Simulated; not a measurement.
# Ni12V4, r2SCAN: a self-consistent calculation at fixed positions

Program: an electronic-structure code (development build), plane waves with its own PAW datasets. The cell is a slab in vacuum. It was generated, and needn't be a real material.

## Input

Lengths are in Å, energies in eV and positions fractional. Keys for the starting density, mixing and convergence are left out.

```yaml
crystal:
  lattice:
    - [3.570243, 0.0, 0.0]
    - [1.784794, -4.054673, 0.0]
    - [0.0, 0.0, 29.01212929]
  atoms:
    - { symbol: Ni, position: [0.725158, 0.508035, 0.29298091] }
    - { symbol: Ni, position: [0.511874, 0.951491, 0.41287461] }
    - { symbol: Ni, position: [0.339928, 0.3379, 0.51832704] }
    - { symbol: Ni, position: [0.145126, 0.718145, 0.62776492] }
    - { symbol: Ni, position: [0.125286, 0.748395, 0.35022495] }
    - { symbol: Ni, position: [0.948876, 0.125462, 0.46537485] }
    - { symbol: Ni, position: [0.786591, 0.467311, 0.57663338] }
    - { symbol: Ni, position: [0.532857, 0.908349, 0.6872735] }
    - { symbol: Ni, position: [0.422051, 0.121716, 0.32552728] }
    - { symbol: Ni, position: [0.205528, 0.53365, 0.43654697] }
    - { symbol: Ni, position: [0.028625, 0.936063, 0.54225431] }
    - { symbol: Ni, position: [0.871479, 0.311019, 0.66181428] }
    - { symbol: V, position: [0.798581, 0.361213, 0.37985218] }
    - { symbol: V, position: [0.671636, 0.73567, 0.49505516] }
    - { symbol: V, position: [0.388469, 0.14009, 0.60189799] }
    - { symbol: V, position: [0.262689, 0.481949, 0.70701909] }
kpoints:
  mp_grid: { grid: [6, 5, 1], shift: [0.0, 0.5, 0.0] }
magnetization:
  spin_polarized: false
scf:
  occupations: { method: methfessel_paxton, width: 0.0889 }
  lower_state_search: "off"
hamiltonian:
  pseudopotentials: { kind: paw }
  xc: r2scan
efield:
  axis: 3
  dipole_correction: true
basis:
  ecutwfc: 500
```

## Result

- Free energy: -81807.5576 eV per cell, -5112.9723 eV per atom (its zero depends on the PAW datasets)
- Energy extrapolated to zero smearing: -81807.5568 eV per cell
- Valence electrons: 268
- k-points at the start of the run: 16
- Spin: not polarised

Electrons near each atom are the smooth valence density's integral over a sphere (radii in Å: Ni 1.38, V 1.40). The spheres may overlap, only waves up to 11 Å⁻¹ are summed, and the values aren't ionic charges.

| Atom | Electrons |
|---|---|
| Ni 1 | 17.25 |
| Ni 2 | 17.89 |
| Ni 3 | 18.06 |
| Ni 4 | 17.92 |
| Ni 5 | 17.73 |
| Ni 6 | 18.02 |
| Ni 7 | 18.05 |
| Ni 8 | 17.78 |
| Ni 9 | 17.60 |
| Ni 10 | 17.96 |
| Ni 11 | 18.08 |
| Ni 12 | 18.05 |
| V 13 | 12.28 |
| V 14 | 12.50 |
| V 15 | 12.49 |
| V 16 | 12.15 |

Long-wave Fourier components of the smooth valence density, as the integral over the cell of the density times exp(-iG·r), in electrons:

| h k l | d, Å | Re | Im |
|---|---|---|---|
| 0 0 1 | 29.012 | -189 | 2.80 |
| 0 0 2 | 14.506 | 33.5 | -2.65 |
| 0 0 3 | 9.671 | 52.0 | -0.30 |
| 0 0 4 | 7.253 | -24.8 | 3.16 |
| 0 0 5 | 5.802 | -31.3 | -3.12 |
| 0 0 6 | 4.835 | 32.1 | 0.21 |
| 0 0 7 | 4.145 | 11.4 | 2.84 |
| 0 1 0 | 4.055 | -9.37 | -5.07 |
| 0 1 1 | 4.016 | 1.54 | 5.53 |
| 0 1 -1 | 4.016 | 0.21 | 4.88 |
| 0 1 2 | 3.905 | 7.28 | 0.55 |
| 0 1 -2 | 3.905 | 14.1 | -12.3 |
| 0 1 3 | 3.739 | -0.98 | -5.82 |
| 0 1 -3 | 3.739 | -12.6 | 20.8 |

This state isn't known to be the ground state. Spin polarisation was switched off, and a magnetic state may lie much lower.
